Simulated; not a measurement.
# SmH2, LDA: a self-consistent calculation at fixed positions

Program: an electronic-structure code (development build), plane waves with its own PAW datasets. The cell matches entry 9009040 of the Crystallography Open Database, at 1.041 times its volume per atom.

## Input

Lengths are in Å, energies in eV and positions fractional. Keys for the starting density, mixing and convergence are left out.

```yaml
crystal:
  lattice:
    - [0.0, 2.72458, 2.72458]
    - [2.72458, 0.0, 2.72458]
    - [2.72458, 2.72458, 0.0]
  atoms:
    - { symbol: Sm, position: [0.0, 0.0, 0.0] }
    - { symbol: H, position: [0.25, 0.25, 0.25] }
    - { symbol: H, position: [0.75, 0.75, 0.75] }
kpoints:
  mp_grid: { grid: [6, 6, 6], shift: [0.0, 0.0, 0.0] }
magnetization:
  spin_polarized: false
scf:
  occupations: { method: fermi_dirac }
  lower_state_search: "off"
hamiltonian:
  pseudopotentials: { kind: paw }
  xc: lda
basis:
  ecutwfc: 420
```

## Result

- Free energy: -8077.3761 eV per cell, -2692.4587 eV per atom (its zero depends on the PAW datasets)
- Energy extrapolated to zero smearing: -8076.9709 eV per cell
- Valence electrons: 18
- k-points at the start of the run: 16
- Spin: not polarised

Electrons near each atom are the smooth valence density's integral over a sphere (radii in Å: Sm 1.40, H 0.66). The spheres may overlap, only waves up to 11 Å⁻¹ are summed, and the values aren't ionic charges.

| Atom | Electrons |
|---|---|
| Sm 1 | 13.68 |
| H 2 | 0.65 |
| H 3 | 0.65 |

Long-wave Fourier components of the smooth valence density, as its integral over the cell times exp(-iG·r), in electrons:

| h k l | d, Å | Re | Im |
|---|---|---|---|
| 0 1 0 | 3.146 | 9.04 | 0.00 |
| 1 0 0 | 3.146 | 9.04 | 0.00 |
| 0 0 1 | 3.146 | 9.04 | 0.00 |
| 1 1 1 | 3.146 | 9.04 | 0.00 |
| 0 1 1 | 2.725 | 6.49 | 0.00 |
| 1 0 1 | 2.725 | 6.49 | 0.00 |
| 1 1 0 | 2.725 | 6.49 | 0.00 |
| 0 1 -1 | 1.927 | 5.66 | 0.00 |
| 1 0 -1 | 1.927 | 5.66 | 0.00 |
| 1 1 2 | 1.927 | 5.66 | 0.00 |
| 1 2 1 | 1.927 | 5.66 | 0.00 |
| 1 -1 0 | 1.927 | 5.66 | 0.00 |
| 2 1 1 | 1.927 | 5.66 | 0.00 |
| 0 2 1 | 1.643 | 3.37 | 0.00 |

This state isn't known to be the ground state.
